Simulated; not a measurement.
# Sn2SNi3, a composed functional: a self-consistent calculation at fixed positions

Program: an electronic-structure code (development build), plane waves with its own PAW datasets. The cell is a crystal's, with a point defect. It was generated, and needn't be a real material.

## Input

Lengths are in Å, energies in eV and positions fractional. Keys for the starting density, mixing and convergence are left out.

```yaml
crystal:
  lattice:
    - [2.724928, 1.446135, 4.293619]
    - [-2.765203, 1.572764, 4.273226]
    - [0.089526, -3.109845, 4.316035]
  atoms:
    - { symbol: Sn, position: [0.529077, 0.492886, 0.529736] }
    - { symbol: S, position: [0.250649, 0.209263, 0.207396] }
    - { symbol: Ni, position: [0.491951, 0.500756, 0.002552] }
    - { symbol: Ni, position: [0.99845, 0.520629, 0.492226] }
    - { symbol: Ni, position: [0.46462, 0.005412, 0.516118] }
    - { symbol: Sn, position: [0.984645, 0.003552, 0.998781] }
kpoints:
  mp_grid: { grid: [3, 2, 3], shift: [0, 0, 0] }
magnetization:
  spin_polarized: false
scf:
  occupations: { method: fermi_dirac }
hamiltonian:
  pseudopotentials: { kind: paw }
  xc: { preset: r2scan0, exx: 0.324 }
basis:
  ecutwfc: 500
```

## Result

The hybrid ran on the mesh above. Its free energy and density were then corrected to a 4×4×4 mesh, by adding the change that an r2SCAN run showed between the two meshes.

- Free energy: -30506.2391 eV per cell, -5084.3732 eV per atom (its zero depends on the PAW datasets)
- Valence electrons: 88
- k-points at the start of the run: 10
- Spin: not polarised

Electrons near each atom are the smooth valence density's integral over a sphere (radii in Å: Sn 1.40, S 1.32, Ni 1.38). The spheres may overlap, only waves up to 11 Å⁻¹ are summed, and the values aren't ionic charges.

| Atom | Electrons |
|---|---|
| Sn 1 | 12.27 |
| S 2 | 5.78 |
| Ni 3 | 18.11 |
| Ni 4 | 17.85 |
| Ni 5 | 18.05 |
| Sn 6 | 12.14 |

Long-wave Fourier components of the smooth valence density, as its integral over the cell times exp(-iG·r), in electrons:

| h k l | d, Å | Re | Im |
|---|---|---|---|
| 0 1 0 | 4.491 | -14.6 | -3.09 |
| 0 0 1 | 4.364 | -14.4 | -1.28 |
| 1 0 0 | 4.349 | -15.2 | -5.23 |
| 1 1 1 | 4.294 | 45.3 | 8.34 |
| 1 0 1 | 3.882 | 0.02 | -3.17 |
| 0 1 1 | 3.757 | 1.03 | -2.23 |
| 1 1 0 | 3.727 | 0.88 | -1.91 |
| 1 -1 0 | 2.743 | 4.27 | -5.85 |
| 0 1 -1 | 2.739 | 3.64 | -1.91 |
| 1 2 1 | 2.660 | 3.03 | 2.72 |
| 1 1 2 | 2.658 | 2.13 | -0.81 |
| 2 1 1 | 2.641 | 2.98 | -6.96 |
| 1 0 -1 | 2.632 | 2.82 | 3.82 |
| 1 -1 1 | 2.373 | 36.0 | 6.53 |

This state isn't known to be the ground state.
